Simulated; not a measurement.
# CH4, a composed functional: a self-consistent calculation at fixed positions

Program: an electronic-structure code (development build), plane waves with its own PAW datasets. The system is an isolated atom, molecule or cluster in a periodic box.

## Input

Lengths are in Å, energies in eV and positions fractional. Keys for the starting density, mixing and convergence are left out.

```yaml
crystal:
  lattice:
    - [10.393308, 0.0, 0.0]
    - [0.0, 10.647306, 0.0]
    - [0.0, 0.0, 10.876185]
  atoms:
    - { symbol: C, position: [0.526236767, 0.501586915, 0.511429192], spin: 1.0 }
    - { symbol: H, position: [0.429641382, 0.498889489, 0.502720644], spin: 0.0 }
    - { symbol: H, position: [0.570358618, 0.476559225, 0.428182295], spin: 0.0 }
    - { symbol: H, position: [0.542951414, 0.418468111, 0.571817705], spin: 0.0 }
    - { symbol: H, position: [0.55865297, 0.581531889, 0.544621853], spin: 0.0 }
kpoints:
  mp_grid: { grid: [1, 1, 1], shift: [0.0, 0.0, 0.0] }
magnetization:
  spin_polarized: true
scf:
  occupations: { method: fermi_dirac }
hamiltonian:
  pseudopotentials: { kind: paw }
  xc: { exchange: slater, correlation: pbe }
basis:
  ecutwfc: 420
total_charge: -1
```

## Result

- Free energy: -299.2342 eV per cell, -59.8468 eV per atom (its zero depends on the PAW datasets)
- Energy extrapolated to zero smearing: -299.1648 eV per cell
- Valence electrons: 9
- k-points at the start of the run: 1
- Spin: collinear, with every site's spin moment under 0.01 μB

Electrons near each atom are the smooth valence density's integral over a sphere (radii in Å: C 1.06, H 0.66). The spheres may overlap, only waves up to 11 Å⁻¹ are summed, and the values aren't ionic charges.

| Atom | Electrons |
|---|---|
| C 1 | 4.83 |
| H 2 | 0.96 |
| H 3 | 0.90 |
| H 4 | 0.82 |
| H 5 | 0.99 |

Long-wave Fourier components of the smooth valence density, as its integral over the cell times exp(-iG·r), in electrons:

| h k l | d, Å | Re | Im |
|---|---|---|---|
| 0 0 1 | 10.876 | -7.45 | 0.56 |
| 0 1 0 | 10.647 | -7.43 | -0.11 |
| 1 0 0 | 10.393 | -7.33 | 1.23 |
| 0 1 1 | 7.608 | 6.97 | -0.41 |
| 0 1 -1 | 7.608 | 6.93 | 0.53 |
| 1 0 1 | 7.514 | 6.79 | -1.65 |
| 1 0 -1 | 7.514 | 6.93 | -0.58 |
| 1 1 0 | 7.437 | 6.85 | -1.02 |
| 1 -1 0 | 7.437 | 6.83 | -1.21 |
| 1 1 1 | 6.139 | -6.38 | 1.39 |
| 1 1 -1 | 6.139 | -6.44 | 0.51 |
| 1 -1 1 | 6.139 | -6.34 | 1.53 |
| 1 -1 -1 | 6.139 | -6.47 | 0.60 |
| 0 0 2 | 5.438 | 6.09 | -0.97 |

This state isn't known to be the ground state.
